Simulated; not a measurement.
# La2Se6Yb2, PBE: a self-consistent calculation at fixed positions

Program: an electronic-structure code (development build), plane waves with its own PAW datasets. The cell is a slab in vacuum. It was generated, and needn't be a real material.

## Input

Lengths are in Å, energies in eV and positions fractional. Keys for the starting density, mixing and convergence are left out.

```yaml
crystal:
  lattice:
    - [4.07948, 0.0, 0.0]
    - [0.391118, -9.715021, 0.0]
    - [0.0, 0.0, 17.863507]
  atoms:
    - { symbol: La, position: [0.060624, 0.737172, 0.206229] }
    - { symbol: La, position: [0.515885, 0.252393, 0.216111] }
    - { symbol: Se, position: [0.512365, 0.750308, 0.342808] }
    - { symbol: Se, position: [0.07151, 0.239827, 0.099819] }
    - { symbol: Yb, position: [0.991796, 0.967551, 0.02606] }
    - { symbol: Yb, position: [0.02443, 0.505635, 0.020762] }
    - { symbol: Se, position: [0.559228, 0.935999, 0.139789] }
    - { symbol: Se, position: [0.119868, 0.415337, 0.301776] }
    - { symbol: Se, position: [0.052908, 0.045015, 0.305879] }
    - { symbol: Se, position: [0.533167, 0.551783, 0.133111] }
kpoints:
  mp_grid: { grid: [5, 2, 1], shift: [0.5, 0.5, 0.0] }
magnetization:
  spin_polarized: false
scf:
  occupations: { method: fermi_dirac }
  lower_state_search: "off"
hamiltonian:
  pseudopotentials: { kind: paw }
  xc: pbe
basis:
  ecutwfc: 420
```

## Result

- Free energy: -72914.3233 eV per cell, -7291.4323 eV per atom (its zero depends on the PAW datasets)
- Energy extrapolated to zero smearing: -72914.1392 eV per cell
- Valence electrons: 166
- k-points at the start of the run: 5
- Spin: not polarised

Electrons near each atom are the smooth valence density's integral over a sphere (radii in Å: La 1.40, Se 1.40, Yb 1.40). The spheres may overlap, only waves up to 11 Å⁻¹ are summed, and the values aren't ionic charges.

| Atom | Electrons |
|---|---|
| La 1 | 8.16 |
| La 2 | 8.25 |
| Se 3 | 14.66 |
| Se 4 | 15.11 |
| Yb 5 | 22.00 |
| Yb 6 | 21.97 |
| Se 7 | 15.08 |
| Se 8 | 14.89 |
| Se 9 | 14.69 |
| Se 10 | 15.10 |

Long-wave Fourier components of the smooth valence density, as its integral over the cell times exp(-iG·r), in electrons:

| h k l | d, Å | Re | Im |
|---|---|---|---|
| 0 0 1 | 17.863 | 65.9 | -104 |
| 0 1 0 | 9.715 | 0.71 | 4.22 |
| 0 0 2 | 8.932 | -2.91 | -33.8 |
| 0 1 1 | 8.534 | -0.32 | -5.59 |
| 0 1 -1 | 8.534 | -2.82 | -2.10 |
| 0 1 2 | 6.575 | -9.08 | 2.85 |
| 0 1 -2 | 6.575 | 5.90 | 2.30 |
| 0 0 3 | 5.955 | 37.3 | -23.2 |
| 0 1 3 | 5.077 | 3.46 | 2.05 |
| 0 1 -3 | 5.077 | -3.33 | 5.17 |
| 0 2 0 | 4.857 | 35.7 | 10.2 |
| 0 2 1 | 4.687 | 43.2 | -1.32 |
| 0 2 -1 | 4.687 | 32.8 | 9.55 |
| 0 0 4 | 4.466 | 0.36 | -47.1 |

This state isn't known to be the ground state.
